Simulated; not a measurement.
# Pb2Tl4Zr2S8, r2SCAN: a self-consistent calculation at fixed positions

Program: an electronic-structure code (development build), plane waves with its own PAW datasets. The cell is a known structure type with other elements put in, then strained and with its atoms displaced. It was generated, and needn't be a real material.

## Input

Lengths are in Å, energies in eV and positions fractional. Keys for the starting density, mixing and convergence are left out.

```yaml
crystal:
  lattice:
    - [0.187458, 8.051874, -0.081206]
    - [7.646497, -3.849954, 0.179539]
    - [2.108804, 0.114165, -6.325557]
  atoms:
    - { symbol: Pb, position: [0.590969, 0.956094, 0.780393] }
    - { symbol: Pb, position: [0.392977, 0.011807, 0.267128] }
    - { symbol: Tl, position: [0.595939, 0.494551, 0.761551] }
    - { symbol: Tl, position: [0.142764, 0.515822, 0.712827] }
    - { symbol: Tl, position: [0.384117, 0.515037, 0.190968] }
    - { symbol: Tl, position: [0.875336, 0.496355, 0.281207] }
    - { symbol: Zr, position: [0.132677, 0.009398, 0.758423] }
    - { symbol: Zr, position: [0.884939, 0.99541, 0.251683] }
    - { symbol: S, position: [0.239161, 0.234386, 0.942832] }
    - { symbol: S, position: [0.012112, 0.796615, 0.487859] }
    - { symbol: S, position: [0.764395, 0.792966, 0.017941] }
    - { symbol: S, position: [0.008066, 0.209025, 0.505149] }
    - { symbol: S, position: [0.455631, 0.216504, 0.487678] }
    - { symbol: S, position: [0.233651, 0.784959, 0.964248] }
    - { symbol: S, position: [0.545101, 0.763225, 0.491913] }
    - { symbol: S, position: [0.754086, 0.207259, 0.042049] }
kpoints:
  mp_grid: { grid: [3, 3, 3], shift: [0.0, 0.0, 0.5] }
magnetization:
  spin_polarized: false
scf:
  occupations: { method: fermi_dirac }
  lower_state_search: "off"
hamiltonian:
  pseudopotentials: { kind: paw }
  xc: r2scan
basis:
  ecutwfc: 500
```

## Result

- Free energy: -85327.1885 eV per cell, -5332.9493 eV per atom (its zero depends on the PAW datasets)
- Energy extrapolated to zero smearing: -85327.1876 eV per cell
- Valence electrons: 152
- k-points at the start of the run: 14
- Spin: not polarised

Electrons near each atom are the smooth valence density's integral over a sphere (radii in Å: Pb 1.40, Tl 1.40, Zr 1.40, S 1.32). The spheres may overlap, only waves up to 11 Å⁻¹ are summed, and the values aren't ionic charges.

| Atom | Electrons |
|---|---|
| Pb 1 | 11.95 |
| Pb 2 | 11.99 |
| Tl 3 | 11.24 |
| Tl 4 | 11.20 |
| Tl 5 | 11.20 |
| Tl 6 | 11.18 |
| Zr 7 | 9.88 |
| Zr 8 | 9.78 |
| S 9 | 5.42 |
| S 10 | 5.36 |
| S 11 | 5.40 |
| S 12 | 5.33 |
| S 13 | 5.38 |
| S 14 | 5.39 |
| S 15 | 5.33 |
| S 16 | 5.31 |

Long-wave Fourier components of the smooth valence density, as its integral over the cell times exp(-iG·r), in electrons:

| h k l | d, Å | Re | Im |
|---|---|---|---|
| 0 1 0 | 7.383 | 7.94 | 3.56 |
| 1 0 0 | 7.178 | -6.02 | -4.36 |
| 1 -1 0 | 6.956 | 3.19 | 2.49 |
| 0 0 1 | 6.361 | 0.80 | 0.63 |
| 0 1 1 | 5.740 | -1.53 | -0.45 |
| 1 0 1 | 5.203 | 1.14 | -2.19 |
| 1 -1 -1 | 5.009 | 6.59 | 0.98 |
| 1 -1 1 | 4.432 | -1.64 | 7.57 |
| 1 0 -1 | 4.415 | -11.8 | 3.25 |
| 1 1 0 | 4.270 | -3.85 | -1.02 |
| 0 1 -1 | 4.235 | 3.24 | 2.03 |
| 1 -2 0 | 4.130 | 1.28 | -0.38 |
| 1 1 1 | 4.094 | 6.59 | 2.73 |
| 2 -1 0 | 4.022 | -2.74 | -0.76 |

This state isn't known to be the ground state.
